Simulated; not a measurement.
# O, a composed functional: a self-consistent calculation at fixed positions

Program: an electronic-structure code (development build), plane waves with its own PAW datasets. The system is an isolated atom, molecule or cluster in a periodic box.

## Input

Lengths are in Å, energies in eV and positions fractional. Keys for the starting density, mixing and convergence are left out.

```yaml
crystal:
  lattice:
    - [10.842705, 0.0, 0.0]
    - [0.0, 9.841809, 0.0]
    - [0.0, 0.0, 8.91323]
  atoms:
    - { symbol: O, position: [0.062986, 0.207926, 0.063942] }
kpoints:
  mp_grid: { grid: [1, 1, 1], shift: [0.0, 0.0, 0.0] }
magnetization:
  spin_polarized: false
scf:
  occupations: { method: gaussian, width: 0.1722 }
  lower_state_search: "off"
hamiltonian:
  pseudopotentials: { kind: paw }
  xc:
    exchange: { pbe: { weight: 1.0, kappa: 0.677, mu: 0.2551 } }
    correlation: pbe
basis:
  ecutwfc: 420
```

## Result

- Free energy: -562.0198 eV per cell, -562.0198 eV per atom (its zero depends on the PAW datasets)
- Energy extrapolated to zero smearing: -561.8870 eV per cell
- Valence electrons: 6
- k-points at the start of the run: 1
- Spin: not polarised

Electrons near each atom are the smooth valence density's integral over a sphere (radii in Å: O 0.95). The spheres may overlap, only waves up to 11 Å⁻¹ are summed, and the values aren't ionic charges.

| Atom | Electrons |
|---|---|
| O 1 | 5.00 |

Long-wave Fourier components of the smooth valence density, as its integral over the cell times exp(-iG·r), in electrons:

| h k l | d, Å | Re | Im |
|---|---|---|---|
| 1 0 0 | 10.843 | 5.37 | -2.24 |
| 0 1 0 | 9.842 | 1.51 | -5.58 |
| 0 0 1 | 8.913 | 5.28 | -2.24 |
| 1 1 0 | 7.287 | -0.74 | -5.56 |
| 1 -1 0 | 7.287 | 3.44 | 4.44 |
| 1 0 1 | 6.885 | 3.89 | -3.99 |
| 1 0 -1 | 6.885 | 5.57 | 0.03 |
| 0 1 1 | 6.607 | -0.76 | -5.48 |
| 0 1 -1 | 6.607 | 3.42 | -4.35 |
| 1 1 1 | 5.642 | -2.73 | -4.63 |
| 1 1 -1 | 5.642 | 1.44 | -5.18 |
| 1 -1 1 | 5.642 | 4.70 | 2.62 |
| 1 -1 -1 | 5.642 | 1.37 | 5.20 |
| 2 0 0 | 5.421 | 3.75 | -3.79 |

This state isn't known to be the ground state.
